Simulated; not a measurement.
# PdF6K2, r2SCAN: a self-consistent calculation at fixed positions

Program: an electronic-structure code (development build), plane waves with its own PAW datasets. The cell is a known structure type with other elements put in, at an estimated volume. It was generated, and needn't be a real material.

## Input

Lengths are in Å, energies in eV and positions fractional. Keys for the starting density, mixing and convergence are left out.

```yaml
crystal:
  lattice:
    - [2.885146, 4.997218, 0.0]
    - [-2.885146, 4.997218, 0.0]
    - [0.0, 0.0, 4.496358]
  atoms:
    - { symbol: Pd, position: [0.0, 0.0, 0.0] }
    - { symbol: F, position: [0.3254, 0.8373, 0.2299] }
    - { symbol: F, position: [0.8373, 0.3254, 0.2299] }
    - { symbol: F, position: [0.8373, 0.8373, 0.2299] }
    - { symbol: F, position: [0.1627, 0.1627, 0.7701] }
    - { symbol: F, position: [0.1627, 0.6746, 0.7701] }
    - { symbol: F, position: [0.6746, 0.1627, 0.7701] }
    - { symbol: K, position: [0.3333, 0.3334, 0.2955] }
    - { symbol: K, position: [0.6667, 0.6666, 0.7045] }
kpoints:
  mp_grid: { grid: [4, 4, 4], shift: [0.0, 0.0, 0.5] }
magnetization:
  spin_polarized: false
scf:
  occupations: { method: fermi_dirac }
  lower_state_search: "off"
hamiltonian:
  pseudopotentials: { kind: paw }
  xc: r2scan
basis:
  ecutwfc: 500
```

## Result

- Free energy: -14932.8346 eV per cell, -1659.2038 eV per atom (its zero depends on the PAW datasets)
- Energy extrapolated to zero smearing: -14932.8346 eV per cell
- Valence electrons: 78
- k-points at the start of the run: 20
- Spin: not polarised

Electrons near each atom are the smooth valence density's integral over a sphere (radii in Å: Pd 1.40, F 0.96, K 1.40). The spheres may overlap, only waves up to 11 Å⁻¹ are summed, and the values aren't ionic charges.

| Atom | Electrons |
|---|---|
| Pd 1 | 18.01 |
| F 2 | 6.71 |
| F 3 | 6.71 |
| F 4 | 6.71 |
| F 5 | 6.71 |
| F 6 | 6.71 |
| F 7 | 6.71 |
| K 8 | 7.82 |
| K 9 | 7.82 |

Long-wave Fourier components of the smooth valence density, as its integral over the cell times exp(-iG·r), in electrons:

| h k l | d, Å | Re | Im |
|---|---|---|---|
| 0 1 0 | 4.997 | 15.4 | 0.00 |
| 1 1 0 | 4.997 | 15.4 | 0.00 |
| 1 0 0 | 4.997 | 15.4 | 0.00 |
| 0 0 1 | 4.496 | 15.2 | 0.00 |
| 0 1 1 | 3.342 | 14.7 | 0.00 |
| 0 1 -1 | 3.342 | 14.4 | 0.00 |
| 1 0 1 | 3.342 | 14.7 | 0.00 |
| 1 0 -1 | 3.342 | 14.4 | 0.00 |
| 1 1 1 | 3.342 | 14.4 | 0.00 |
| 1 1 -1 | 3.342 | 14.7 | 0.00 |
| 1 2 0 | 2.885 | 9.97 | 0.00 |
| 1 -1 0 | 2.885 | 9.97 | 0.00 |
| 2 1 0 | 2.885 | 9.97 | 0.00 |
| 0 2 0 | 2.499 | -9.11 | 0.00 |

This state isn't known to be the ground state.
